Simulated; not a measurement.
# Sr2Cu2O6, r2SCAN +U: a self-consistent calculation at fixed positions

Program: an electronic-structure code (development build), plane waves with its own PAW datasets. The cell is a known structure type with other elements put in, at an estimated volume. It was generated, and needn't be a real material.

## Input

Lengths are in Å, energies in eV and positions fractional. Keys for the starting density, mixing and convergence are left out.

```yaml
crystal:
  lattice:
    - [2.81389815, 1.62460421, 4.56557587]
    - [-2.81389815, 1.62460421, 4.56557587]
    - [0.0, -3.24920843, 4.56557587]
  atoms:
    - { symbol: Sr, position: [0.2503, 0.2503, 0.2503], spin: 0.0 }
    - { symbol: Sr, position: [0.7497, 0.7497, 0.7497], spin: 0.0 }
    - { symbol: Cu, position: [0.0, 0.0, 0.0], spin: 1.0 }
    - { symbol: Cu, position: [0.5, 0.5, 0.5], spin: 1.0 }
    - { symbol: O, position: [0.7936, 0.7001, 0.2629], spin: 0.0 }
    - { symbol: O, position: [0.2629, 0.7936, 0.7001], spin: 0.0 }
    - { symbol: O, position: [0.7001, 0.2629, 0.7936], spin: 0.0 }
    - { symbol: O, position: [0.2064, 0.2999, 0.7371], spin: 0.0 }
    - { symbol: O, position: [0.7371, 0.2064, 0.2999], spin: 0.0 }
    - { symbol: O, position: [0.2999, 0.7371, 0.2064], spin: 0.0 }
kpoints:
  mp_grid: { grid: [4, 4, 4], shift: [0.5, 0.5, 0.5] }
magnetization:
  spin_polarized: true
scf:
  occupations: { method: fermi_dirac }
hamiltonian:
  pseudopotentials: { kind: paw }
  xc: r2scan
  hubbard:
    projectors: all-electron-ortho-atomic
    sites: [{ species: Cu, l: d, u: 1.96, j: 0.61 }]
basis:
  ecutwfc: 500
```

## Result

- Free energy: -23782.3422 eV per cell, -2378.2342 eV per atom (its zero depends on the PAW datasets)
- Energy extrapolated to zero smearing: -23782.2392 eV per cell
- Valence electrons: 94
- k-points at the start of the run: 12
- Spin: collinear
- Total spin moment of the cell: about 1.9 μB

Electrons near each atom are the smooth valence density's integral over a sphere (radii in Å: Sr 1.40, Cu 1.40, O 0.95). The spheres may overlap, only waves up to 11 Å⁻¹ are summed, and the values aren't ionic charges. The spin moments are the program's own, from other spheres that don't overlap.

| Atom | Electrons | Spin moment, μB |
|---|---|---|
| Sr 1 | 8.02 | 0.00 |
| Sr 2 | 8.02 | 0.00 |
| Cu 3 | 18.83 | 0.68 |
| Cu 4 | 19.15 | -0.55 |
| O 5 | 5.57 | 0.28 |
| O 6 | 5.57 | 0.28 |
| O 7 | 5.57 | 0.28 |
| O 8 | 5.57 | 0.28 |
| O 9 | 5.57 | 0.28 |
| O 10 | 5.57 | 0.28 |

Long-wave Fourier components of the smooth valence density, as its integral over the cell times exp(-iG·r), in electrons:

| h k l | d, Å | Re | Im |
|---|---|---|---|
| 1 0 0 | 4.592 | -1.29 | 0.00 |
| 0 0 1 | 4.592 | -1.29 | 0.00 |
| 0 1 0 | 4.592 | -1.29 | 0.00 |
| 1 1 1 | 4.566 | 1.46 | 0.00 |
| 1 0 1 | 3.971 | 28.8 | 0.00 |
| 0 1 1 | 3.971 | 28.8 | 0.00 |
| 1 1 0 | 3.971 | 28.8 | 0.00 |
| 1 0 -1 | 2.814 | 27.2 | 0.00 |
| 1 -1 0 | 2.814 | 27.2 | 0.00 |
| 0 1 -1 | 2.814 | 27.2 | 0.00 |
| 1 1 2 | 2.802 | 28.4 | 0.00 |
| 1 2 1 | 2.802 | 28.4 | 0.00 |
| 2 1 1 | 2.802 | 28.4 | 0.00 |
| 1 -1 1 | 2.399 | -0.05 | 0.00 |

This state isn't known to be the ground state.
